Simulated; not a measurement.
# Li, PBE: a self-consistent calculation at fixed positions

Program: an electronic-structure code (development build), plane waves with its own PAW datasets. The system is an isolated atom, molecule or cluster in a periodic box.

## Input

Lengths are in Å, energies in eV and positions fractional. Keys for the starting density, mixing and convergence are left out.

```yaml
crystal:
  lattice:
    - [7.885328, 0.0, 0.0]
    - [0.0, 8.430316, 0.0]
    - [0.0, 0.0, 7.380095]
  atoms:
    - { symbol: Li, position: [0.82023, 0.941977, 0.781407] }
kpoints:
  mp_grid: { grid: [1, 1, 1], shift: [0.0, 0.0, 0.0] }
magnetization:
  spin_polarized: false
scf:
  occupations: { method: fermi_dirac }
  lower_state_search: "off"
hamiltonian:
  pseudopotentials: { kind: paw }
  xc: pbe
basis:
  ecutwfc: 420
```

## Result

- Free energy: -203.1043 eV per cell, -203.1043 eV per atom (its zero depends on the PAW datasets)
- Energy extrapolated to zero smearing: -203.0350 eV per cell
- Valence electrons: 3
- k-points at the start of the run: 1
- Spin: not polarised

Electrons near each atom are the smooth valence density's integral over a sphere (radii in Å: Li 1.40). The spheres may overlap, only waves up to 11 Å⁻¹ are summed, and the values aren't ionic charges.

| Atom | Electrons |
|---|---|
| Li 1 | 2.17 |

Long-wave Fourier components of the smooth valence density, as its integral over the cell times exp(-iG·r), in electrons:

| h k l | d, Å | Re | Im |
|---|---|---|---|
| 0 1 0 | 8.430 | 2.39 | 0.91 |
| 1 0 0 | 7.885 | 1.07 | 2.26 |
| 0 0 1 | 7.380 | 0.48 | 2.38 |
| 1 1 0 | 5.759 | 0.17 | 2.26 |
| 1 -1 0 | 5.759 | 1.63 | 1.57 |
| 0 1 1 | 5.553 | -0.37 | 2.19 |
| 0 1 -1 | 5.553 | 1.18 | -1.88 |
| 1 0 1 | 5.388 | -1.76 | 1.31 |
| 1 0 -1 | 5.388 | 2.13 | -0.53 |
| 1 1 1 | 4.540 | -1.99 | 0.56 |
| 1 1 -1 | 4.540 | 2.05 | 0.25 |
| 1 -1 1 | 4.540 | -1.11 | 1.74 |
| 1 -1 -1 | 4.540 | 1.69 | -1.18 |
| 0 2 0 | 4.215 | 1.52 | 1.35 |

This state isn't known to be the ground state.
